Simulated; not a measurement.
# F6CoSn, r2SCANh: a self-consistent calculation at fixed positions

Program: an electronic-structure code (development build), plane waves with its own PAW datasets. The cell is strained, with displaced atoms. It was generated, and needn't be a real material.

## Input

Lengths are in Å, energies in eV and positions fractional. Keys for the starting density, mixing and convergence are left out.

```yaml
crystal:
  lattice:
    - [5.086166, -0.000251, 0.002391]
    - [-2.5433, 4.393056, 0.002588]
    - [0.002276, -2.924723, 4.508674]
  atoms:
    - { symbol: F, position: [0.413158, 0.223315, 0.240076] }
    - { symbol: F, position: [0.026874, 0.448523, 0.244185] }
    - { symbol: F, position: [0.821773, 0.839877, 0.250665] }
    - { symbol: F, position: [0.598282, 0.77405, 0.750877] }
    - { symbol: F, position: [0.982405, 0.563395, 0.75222] }
    - { symbol: F, position: [0.185838, 0.167093, 0.757133] }
    - { symbol: Co, position: [0.495791, 0.002807, 0.507263] }
    - { symbol: Sn, position: [0.004559, 0.999854, 0.985604] }
kpoints:
  mp_grid: { grid: [3, 3, 2], shift: [0, 0, 0] }
magnetization:
  spin_polarized: false
scf:
  occupations: { method: fermi_dirac, width: 0.0517 }
hamiltonian:
  pseudopotentials: { kind: paw }
  xc: r2scanh
basis:
  ecutwfc: 500
```

## Result

The hybrid ran on the mesh above. Its free energy and density were then corrected to a 4×5×4 mesh, by adding the change that an r2SCAN run showed between the two meshes.

- Free energy: -16024.2212 eV per cell, -2003.0277 eV per atom (its zero depends on the PAW datasets)
- Valence electrons: 73
- k-points at the start of the run: 10
- Spin: not polarised

Electrons near each atom are the smooth valence density's integral over a sphere (radii in Å: F 0.96, Co 1.39, Sn 1.40). The spheres may overlap, only waves up to 11 Å⁻¹ are summed, and the values aren't ionic charges.

| Atom | Electrons |
|---|---|
| F 1 | 6.77 |
| F 2 | 6.75 |
| F 3 | 6.75 |
| F 4 | 6.80 |
| F 5 | 6.78 |
| F 6 | 6.84 |
| Co 7 | 15.50 |
| Sn 8 | 13.60 |

Long-wave Fourier components of the smooth valence density, as the integral over the cell of the density times exp(-iG·r), in electrons:

| h k l | d, Å | Re | Im |
|---|---|---|---|
| 0 0 1 | 4.511 | -3.00 | 1.53 |
| 1 0 0 | 4.188 | 3.04 | -0.76 |
| 1 -1 0 | 4.186 | 2.56 | -1.25 |
| 0 1 -1 | 4.176 | 1.84 | -1.73 |
| 1 -1 1 | 3.690 | 18.9 | 0.75 |
| 0 1 0 | 3.688 | 19.5 | 0.09 |
| 1 0 -1 | 3.687 | 19.8 | -0.62 |
| 1 0 1 | 2.685 | 21.4 | -0.16 |
| 1 -1 -1 | 2.683 | 22.3 | -0.54 |
| 0 1 -2 | 2.678 | 21.9 | -1.16 |
| 2 -1 0 | 2.543 | 5.05 | 1.15 |
| 1 -2 1 | 2.538 | 6.17 | 0.16 |
| 1 1 -1 | 2.538 | 4.42 | 0.27 |
| 0 1 1 | 2.306 | -9.00 | 0.67 |

This state isn't known to be the ground state. Spin polarisation was switched off, and a magnetic state may lie much lower.
